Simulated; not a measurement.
# Rh7Mo6, r2SCAN +U: a self-consistent calculation at fixed positions

Program: an electronic-structure code (development build), plane waves with its own PAW datasets. The cell is a known structure type with other elements put in, at an estimated volume. It was generated, and needn't be a real material.

## Input

Lengths are in Å, energies in eV and positions fractional. Keys for the starting density, mixing and convergence are left out.

```yaml
crystal:
  lattice:
    - [2.449191, 4.242121, 0.0]
    - [-2.449191, 4.242121, 0.0]
    - [0.0, -2.828081, 8.782866]
  atoms:
    - { symbol: Rh, position: [0.0895, 0.0895, 0.7686] }
    - { symbol: Rh, position: [0.5896, 0.0895, 0.7686] }
    - { symbol: Rh, position: [0.0895, 0.5896, 0.7686] }
    - { symbol: Rh, position: [0.4104, 0.9105, 0.2314] }
    - { symbol: Rh, position: [0.9105, 0.9105, 0.2314] }
    - { symbol: Rh, position: [0.9105, 0.4104, 0.2314] }
    - { symbol: Mo, position: [0.1655, 0.1655, 0.4965] }
    - { symbol: Mo, position: [0.8345, 0.8345, 0.5035] }
    - { symbol: Rh, position: [0.0, 0.0, 0.0] }
    - { symbol: Mo, position: [0.4518, 0.4518, 0.3554] }
    - { symbol: Mo, position: [0.5482, 0.5482, 0.6446] }
    - { symbol: Mo, position: [0.3483, 0.3483, 0.0449] }
    - { symbol: Mo, position: [0.6517, 0.6517, 0.9551] }
kpoints:
  mp_grid: { grid: [4, 4, 2], shift: [0.5, 0.5, 0.0] }
magnetization:
  spin_polarized: false
scf:
  occupations: { method: fermi_dirac, width: 0.0546 }
  lower_state_search: "off"
hamiltonian:
  pseudopotentials: { kind: paw }
  xc: r2scan
  hubbard:
    projectors: all-electron-ortho-atomic
    sites: [{ species: Rh, l: d, u_eff: 0.58 }]
basis:
  ecutwfc: 500
```

## Result

- Free energy: -74708.0426 eV per cell, -5746.7725 eV per atom (its zero depends on the PAW datasets)
- Energy extrapolated to zero smearing: -74707.9814 eV per cell
- Valence electrons: 203
- k-points at the start of the run: 12
- Spin: not polarised

Electrons near each atom are the smooth valence density's integral over a sphere (radii in Å: Rh 1.40, Mo 1.40). The spheres may overlap, only waves up to 11 Å⁻¹ are summed, and the values aren't ionic charges.

| Atom | Electrons |
|---|---|
| Rh 1 | 16.99 |
| Rh 2 | 16.99 |
| Rh 3 | 16.99 |
| Rh 4 | 16.99 |
| Rh 5 | 16.99 |
| Rh 6 | 16.99 |
| Mo 7 | 12.66 |
| Mo 8 | 12.66 |
| Rh 9 | 16.90 |
| Mo 10 | 12.83 |
| Mo 11 | 12.83 |
| Mo 12 | 12.60 |
| Mo 13 | 12.60 |

Eigenvalues of the Hubbard occupation matrices (for one spin):

- Rh 1 4d: 0.78 0.79 0.82 0.85 0.85
- Rh 2 4d: 0.78 0.79 0.82 0.85 0.85
- Rh 3 4d: 0.78 0.79 0.82 0.85 0.85
- Rh 4 4d: 0.78 0.79 0.82 0.85 0.85
- Rh 5 4d: 0.78 0.79 0.82 0.85 0.85
- Rh 6 4d: 0.78 0.79 0.82 0.85 0.85
- Rh 9 4d: 0.77 0.78 0.80 0.86 0.87

Long-wave Fourier components of the smooth valence density, as its integral over the cell times exp(-iG·r), in electrons:

| h k l | d, Å | Re | Im |
|---|---|---|---|
| 0 0 1 | 8.783 | 10.3 | 0.00 |
| 0 0 2 | 4.391 | -32.3 | 0.00 |
| 0 1 0 | 4.188 | 14.9 | 0.00 |
| 1 0 0 | 4.188 | 14.9 | 0.00 |
| 1 1 -1 | 4.188 | 14.9 | 0.00 |
| 1 1 0 | 4.038 | 1.94 | 0.00 |
| 0 1 -1 | 4.038 | 1.94 | 0.00 |
| 1 0 -1 | 4.038 | 1.94 | 0.00 |
| 0 1 1 | 3.567 | 10.1 | 0.00 |
| 1 0 1 | 3.567 | 10.1 | 0.00 |
| 1 1 -2 | 3.567 | 10.1 | 0.00 |
| 1 1 1 | 3.304 | -4.25 | 0.00 |
| 0 1 -2 | 3.304 | -4.26 | 0.00 |
| 1 0 -2 | 3.304 | -4.26 | 0.00 |

This state isn't known to be the ground state.
